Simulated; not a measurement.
# Cl2F2Pr2, PBE: a self-consistent calculation at fixed positions

Program: an electronic-structure code (development build), plane waves with its own PAW datasets. The cell is a known structure type with other elements put in, at an estimated volume. It was generated, and needn't be a real material.

## Input

Lengths are in Å, energies in eV and positions fractional. Keys for the starting density, mixing and convergence are left out.

```yaml
crystal:
  lattice:
    - [4.22899454, 0.0, 0.0]
    - [0.0, 4.22899454, 0.0]
    - [0.0, 0.0, 6.94138142]
  atoms:
    - { symbol: Cl, position: [0.25, 0.25, 0.6491] }
    - { symbol: Cl, position: [0.75, 0.75, 0.3509] }
    - { symbol: F, position: [0.75, 0.25, 0.0] }
    - { symbol: F, position: [0.25, 0.75, 0.0] }
    - { symbol: Pr, position: [0.25, 0.25, 0.20445] }
    - { symbol: Pr, position: [0.75, 0.75, 0.79555] }
kpoints:
  mp_grid: { grid: [4, 4, 3], shift: [0.0, 0.0, 0.0] }
magnetization:
  spin_polarized: true
scf:
  occupations: { method: fermi_dirac, width: 0.0426 }
hamiltonian:
  pseudopotentials: { kind: paw }
  xc: pbe
basis:
  ecutwfc: 420
```

## Result

- Free energy: -17656.3931 eV per cell, -2942.7322 eV per atom (its zero depends on the PAW datasets)
- Energy extrapolated to zero smearing: -17656.3794 eV per cell
- Valence electrons: 54
- k-points at the start of the run: 26 (the crystal's symmetry wasn't imposed)
- Spin: collinear
- Total spin moment of the cell: about 5.9 μB

Electrons near each atom are the smooth valence density's integral over a sphere (radii in Å: Cl 1.28, F 0.96, Pr 1.40). The spheres may overlap, only waves up to 11 Å⁻¹ are summed, and the values aren't ionic charges. The spin moments are the program's own, from other spheres that don't overlap.

| Atom | Electrons | Spin moment, μB |
|---|---|---|
| Cl 1 | 6.24 | 0.01 |
| Cl 2 | 6.24 | 0.01 |
| F 3 | 6.72 | 0.00 |
| F 4 | 6.72 | 0.00 |
| Pr 5 | 10.50 | 2.58 |
| Pr 6 | 10.50 | 2.58 |

Long-wave Fourier components of the smooth valence density, as its integral over the cell times exp(-iG·r), in electrons:

| h k l | d, Å | Re | Im |
|---|---|---|---|
| 0 0 1 | 6.941 | 12.1 | 0.00 |
| 0 1 1 | 3.611 | -6.70 | -0.01 |
| 0 1 -1 | 3.611 | 6.70 | 0.01 |
| 1 0 1 | 3.611 | -6.70 | 0.00 |
| 1 0 -1 | 3.611 | 6.70 | 0.00 |
| 0 0 2 | 3.471 | -2.49 | 0.00 |
| 1 1 0 | 2.990 | -7.58 | 0.01 |
| 1 -1 0 | 2.990 | 7.58 | 0.01 |
| 1 1 1 | 2.746 | 11.2 | -0.01 |
| 1 1 -1 | 2.746 | 11.2 | 0.00 |
| 1 -1 1 | 2.746 | -11.2 | -0.01 |
| 1 -1 -1 | 2.746 | -11.2 | 0.00 |
| 0 1 2 | 2.683 | -11.0 | -0.02 |
| 0 1 -2 | 2.683 | 11.0 | 0.02 |

This state isn't known to be the ground state. An open f shell has many self-consistent states, and a run often ends in a higher one.
